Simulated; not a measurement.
# Cs2Cl6Re, r2SCAN: a self-consistent calculation at fixed positions

Program: an electronic-structure code (development build), plane waves with its own PAW datasets. The cell is a crystal's, with a point defect. It was generated, and needn't be a real material.

## Input

Lengths are in Å, energies in eV and positions fractional. Keys for the starting density, mixing and convergence are left out.

```yaml
crystal:
  lattice:
    - [0.039542, 5.176722, 5.202659]
    - [5.073996, 0.015971, 5.226229]
    - [4.976483, 5.10278, 0.113484]
  atoms:
    - { symbol: Cs, position: [0.272216, 0.236099, 0.26305] }
    - { symbol: Cs, position: [0.73054, 0.729224, 0.758028] }
    - { symbol: Cl, position: [0.781981, 0.218297, 0.232033] }
    - { symbol: Cl, position: [0.202301, 0.768944, 0.280073] }
    - { symbol: Re, position: [0.218811, 0.760112, 0.790583] }
    - { symbol: Cl, position: [0.775735, 0.259085, 0.757927] }
    - { symbol: Cl, position: [0.273215, 0.215638, 0.764563] }
    - { symbol: Cl, position: [0.746047, 0.765902, 0.256001] }
    - { symbol: Cl, position: [0.975052, 0.014598, 0.015943] }
kpoints:
  mp_grid: { grid: [3, 3, 3], shift: [0.5, 0.0, 0.0] }
magnetization:
  spin_polarized: false
scf:
  occupations: { method: fermi_dirac }
  lower_state_search: "off"
hamiltonian:
  pseudopotentials: { kind: paw }
  xc: r2scan
basis:
  ecutwfc: 500
```

## Result

- Free energy: -28751.9050 eV per cell, -3194.6561 eV per atom (its zero depends on the PAW datasets)
- Energy extrapolated to zero smearing: -28751.7629 eV per cell
- Valence electrons: 75
- k-points at the start of the run: 14
- Spin: not polarised

Electrons near each atom are the smooth valence density's integral over a sphere (radii in Å: Cs 1.40, Cl 1.28, Re 1.40). The spheres may overlap, only waves up to 11 Å⁻¹ are summed, and the values aren't ionic charges.

| Atom | Electrons |
|---|---|
| Cs 1 | 6.69 |
| Cs 2 | 6.70 |
| Cl 3 | 6.30 |
| Cl 4 | 6.12 |
| Re 5 | 13.07 |
| Cl 6 | 6.15 |
| Cl 7 | 6.14 |
| Cl 8 | 6.14 |
| Cl 9 | 6.31 |

Long-wave Fourier components of the smooth valence density, as the integral over the cell of the density times exp(-iG·r), in electrons:

| h k l | d, Å | Re | Im |
|---|---|---|---|
| 1 1 1 | 5.949 | 12.1 | 6.03 |
| 0 1 0 | 5.927 | 9.56 | 6.15 |
| 1 0 0 | 5.888 | 9.15 | -5.32 |
| 0 0 1 | 5.776 | 8.64 | 5.67 |
| 1 1 0 | 5.156 | 10.6 | 0.53 |
| 1 0 1 | 5.131 | 11.0 | -0.85 |
| 0 1 1 | 5.004 | -0.97 | -1.71 |
| 2 1 1 | 3.670 | 9.18 | 2.73 |
| 1 2 1 | 3.640 | -1.73 | -0.62 |
| 0 1 -1 | 3.605 | 8.67 | 2.31 |
| 1 -1 0 | 3.604 | -1.14 | -3.21 |
| 1 1 2 | 3.561 | -0.96 | 3.03 |
| 1 0 -1 | 3.543 | -1.43 | 0.01 |
| 2 2 1 | 3.135 | 3.32 | 4.41 |

This state isn't known to be the ground state.
